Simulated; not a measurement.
# Cs2TlBr6, a composed functional: a self-consistent calculation at fixed positions

Program: an electronic-structure code (development build), plane waves with its own PAW datasets. The cell is a known structure type with other elements put in, at an estimated volume. It was generated, and needn't be a real material.

## Input

Lengths are in Å, energies in eV and positions fractional. Keys for the starting density, mixing and convergence are left out.

```yaml
crystal:
  lattice:
    - [0.0, 5.366041, 5.366041]
    - [5.366041, 0.0, 5.366041]
    - [5.366041, 5.366041, 0.0]
  atoms:
    - { symbol: Cs, position: [0.25, 0.25, 0.25] }
    - { symbol: Cs, position: [0.75, 0.75, 0.75] }
    - { symbol: Tl, position: [0.0, 0.0, 0.0] }
    - { symbol: Br, position: [0.76, 0.24, 0.24] }
    - { symbol: Br, position: [0.24, 0.76, 0.24] }
    - { symbol: Br, position: [0.24, 0.76, 0.76] }
    - { symbol: Br, position: [0.76, 0.24, 0.76] }
    - { symbol: Br, position: [0.24, 0.24, 0.76] }
    - { symbol: Br, position: [0.76, 0.76, 0.24] }
kpoints:
  mp_grid: { grid: [2, 2, 2], shift: [0, 0, 0] }
magnetization:
  spin_polarized: false
scf:
  occupations: { method: fermi_dirac }
hamiltonian:
  pseudopotentials: { kind: paw }
  xc:
    exchange: pbe
    correlation: pbe
    exx: { coeff: 0.374, omega: 0.253 }
basis:
  ecutwfc: 420
```

## Result

The hybrid ran on the mesh above. Its free energy and density were then corrected to a 3×3×3 mesh, by adding the change that a PBE run showed between the two meshes.

- Free energy: -39529.9880 eV per cell, -4392.2209 eV per atom (its zero depends on the PAW datasets)
- Valence electrons: 73
- k-points at the start of the run: 3
- Spin: not polarised

Electrons near each atom are the smooth valence density's integral over a sphere (radii in Å: Cs 1.40, Tl 1.40, Br 1.40). The spheres may overlap, only waves up to 11 Å⁻¹ are summed, and the values aren't ionic charges.

| Atom | Electrons |
|---|---|
| Cs 1 | 6.69 |
| Cs 2 | 6.69 |
| Tl 3 | 11.43 |
| Br 4 | 6.10 |
| Br 5 | 6.10 |
| Br 6 | 6.10 |
| Br 7 | 6.10 |
| Br 8 | 6.10 |
| Br 9 | 6.10 |

Long-wave Fourier components of the smooth valence density, as its integral over the cell times exp(-iG·r), in electrons:

| h k l | d, Å | Re | Im |
|---|---|---|---|
| 0 0 1 | 6.196 | 13.0 | 0.00 |
| 0 1 0 | 6.196 | 13.0 | 0.00 |
| 1 0 0 | 6.196 | 13.0 | 0.00 |
| 1 1 1 | 6.196 | 13.0 | 0.00 |
| 0 1 1 | 5.366 | 8.78 | 0.00 |
| 1 0 1 | 5.366 | 8.78 | 0.00 |
| 1 1 0 | 5.366 | 8.78 | 0.00 |
| 0 1 -1 | 3.794 | 9.06 | 0.00 |
| 1 0 -1 | 3.794 | 9.06 | 0.00 |
| 1 1 2 | 3.794 | 9.06 | 0.00 |
| 1 -1 0 | 3.794 | 9.06 | 0.00 |
| 1 2 1 | 3.794 | 9.06 | 0.00 |
| 2 1 1 | 3.794 | 9.06 | 0.00 |
| 0 1 2 | 3.236 | 6.96 | 0.00 |

This state isn't known to be the ground state.
